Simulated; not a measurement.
# Se2Pb, r2SCAN: a self-consistent calculation at fixed positions

Program: an electronic-structure code (development build), plane waves with its own PAW datasets. The cell is a crystal's, with a point defect. It was generated, and needn't be a real material.

## Input

Lengths are in Å, energies in eV and positions fractional. Keys for the starting density, mixing and convergence are left out.

```yaml
crystal:
  lattice:
    - [3.50182, 0.035251, 0.014007]
    - [-1.720382, 3.035008, -0.01128]
    - [0.038072, -0.013422, 9.519673]
  atoms:
    - { symbol: Se, position: [0.037139, 0.970275, 0.311321] }
    - { symbol: Se, position: [0.97952, 0.958291, 0.713969] }
    - { symbol: Pb, position: [0.003767, 0.032039, 0.992444] }
kpoints:
  mp_grid: { grid: [6, 6, 2], shift: [0.0, 0.0, 0.0] }
magnetization:
  spin_polarized: false
scf:
  occupations: { method: fermi_dirac }
  lower_state_search: "off"
hamiltonian:
  pseudopotentials: { kind: paw }
  xc: r2scan
basis:
  ecutwfc: 500
```

## Result

- Free energy: -22875.1872 eV per cell, -7625.0624 eV per atom (its zero depends on the PAW datasets)
- Energy extrapolated to zero smearing: -22875.1217 eV per cell
- Valence electrons: 46
- k-points at the start of the run: 40
- Spin: not polarised

Electrons near each atom are the smooth valence density's integral over a sphere (radii in Å: Se 1.40, Pb 1.40). The spheres may overlap, only waves up to 11 Å⁻¹ are summed, and the values aren't ionic charges.

| Atom | Electrons |
|---|---|
| Se 1 | 14.52 |
| Se 2 | 14.66 |
| Pb 3 | 11.95 |

Long-wave Fourier components of the smooth valence density, as its integral over the cell times exp(-iG·r), in electrons:

| h k l | d, Å | Re | Im |
|---|---|---|---|
| 0 0 1 | 9.519 | 3.70 | 1.35 |
| 0 0 2 | 4.760 | -11.3 | 4.44 |
| 0 0 3 | 3.173 | 24.9 | -3.12 |
| 1 0 0 | 3.064 | 29.1 | -1.30 |
| 0 1 0 | 3.052 | 28.7 | 3.33 |
| 1 -1 0 | 3.011 | 28.0 | -4.52 |
| 1 0 1 | 2.921 | -2.55 | 1.48 |
| 1 0 -1 | 2.912 | 4.61 | -0.60 |
| 0 1 -1 | 2.909 | 1.69 | -3.47 |
| 0 1 1 | 2.904 | 0.11 | -2.12 |
| 1 -1 1 | 2.878 | -1.57 | 4.78 |
| 1 -1 -1 | 2.864 | 3.74 | 1.58 |
| 1 0 2 | 2.583 | -7.09 | 3.30 |
| 0 1 -2 | 2.573 | -9.10 | -7.93 |

This state isn't known to be the ground state.
